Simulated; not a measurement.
# Bi2Cd2I2Se4, PBE: a self-consistent calculation at fixed positions

Program: an electronic-structure code (development build), plane waves with its own PAW datasets. The cell is strained, with displaced atoms. It was generated, and needn't be a real material.

## Input

Lengths are in Å, energies in eV and positions fractional. Keys for the starting density, mixing and convergence are left out.

```yaml
crystal:
  lattice:
    - [-0.000992, 4.332018, -0.04343]
    - [6.747211, -2.167625, -0.262357]
    - [0.578579, 0.105552, -10.761775]
  atoms:
    - { symbol: Bi, position: [0.284287, 0.599212, 0.299192] }
    - { symbol: Bi, position: [0.684866, 0.472294, 0.697074] }
    - { symbol: Cd, position: [0.042698, 0.041625, 0.47277] }
    - { symbol: Cd, position: [0.997356, 0.0122, 0.987776] }
    - { symbol: I, position: [0.402346, 0.73091, 0.902784] }
    - { symbol: I, position: [0.697636, 0.293306, 0.080308] }
    - { symbol: Se, position: [0.95229, 0.846329, 0.250672] }
    - { symbol: Se, position: [0.127251, 0.169806, 0.755982] }
    - { symbol: Se, position: [0.323924, 0.69951, 0.573405] }
    - { symbol: Se, position: [0.601859, 0.23762, 0.45823] }
kpoints:
  mp_grid: { grid: [5, 3, 2], shift: [0.5, 0.0, 0.5] }
magnetization:
  spin_polarized: false
scf:
  occupations: { method: fermi_dirac }
  lower_state_search: "off"
hamiltonian:
  pseudopotentials: { kind: paw }
  xc: pbe
basis:
  ecutwfc: 420
```

## Result

- Free energy: -78207.1136 eV per cell, -7820.7114 eV per atom (its zero depends on the PAW datasets)
- Energy extrapolated to zero smearing: -78207.1102 eV per cell
- Valence electrons: 168
- k-points at the start of the run: 15
- Spin: not polarised

Electrons near each atom are the smooth valence density's integral over a sphere (radii in Å: Bi 1.40, Cd 1.40, I 1.40, Se 1.40). The spheres may overlap, only waves up to 11 Å⁻¹ are summed, and the values aren't ionic charges.

| Atom | Electrons |
|---|---|
| Bi 1 | 12.63 |
| Bi 2 | 12.61 |
| Cd 3 | 18.70 |
| Cd 4 | 18.59 |
| I 5 | 15.06 |
| I 6 | 15.07 |
| Se 7 | 14.99 |
| Se 8 | 14.96 |
| Se 9 | 14.88 |
| Se 10 | 15.03 |

Long-wave Fourier components of the smooth valence density, as its integral over the cell times exp(-iG·r), in electrons:

| h k l | d, Å | Re | Im |
|---|---|---|---|
| 0 0 1 | 10.726 | -9.38 | 2.49 |
| 0 1 0 | 6.722 | 18.8 | -2.06 |
| 0 1 1 | 5.958 | 13.5 | -3.74 |
| 0 1 -1 | 5.465 | -1.59 | 8.18 |
| 0 0 2 | 5.363 | 19.6 | 6.35 |
| 0 1 2 | 4.403 | 19.5 | 0.93 |
| 1 -1 0 | 4.125 | 18.4 | -0.38 |
| 1 0 0 | 4.120 | 15.6 | -9.07 |
| 0 1 -2 | 4.009 | 34.8 | -27.9 |
| 1 0 1 | 3.910 | 17.0 | 1.13 |
| 1 -1 -1 | 3.864 | 12.9 | -0.30 |
| 1 -1 1 | 3.837 | -6.19 | 12.3 |
| 1 0 -1 | 3.786 | -4.91 | 20.8 |
| 0 0 3 | 3.575 | 2.36 | -0.42 |

This state isn't known to be the ground state.
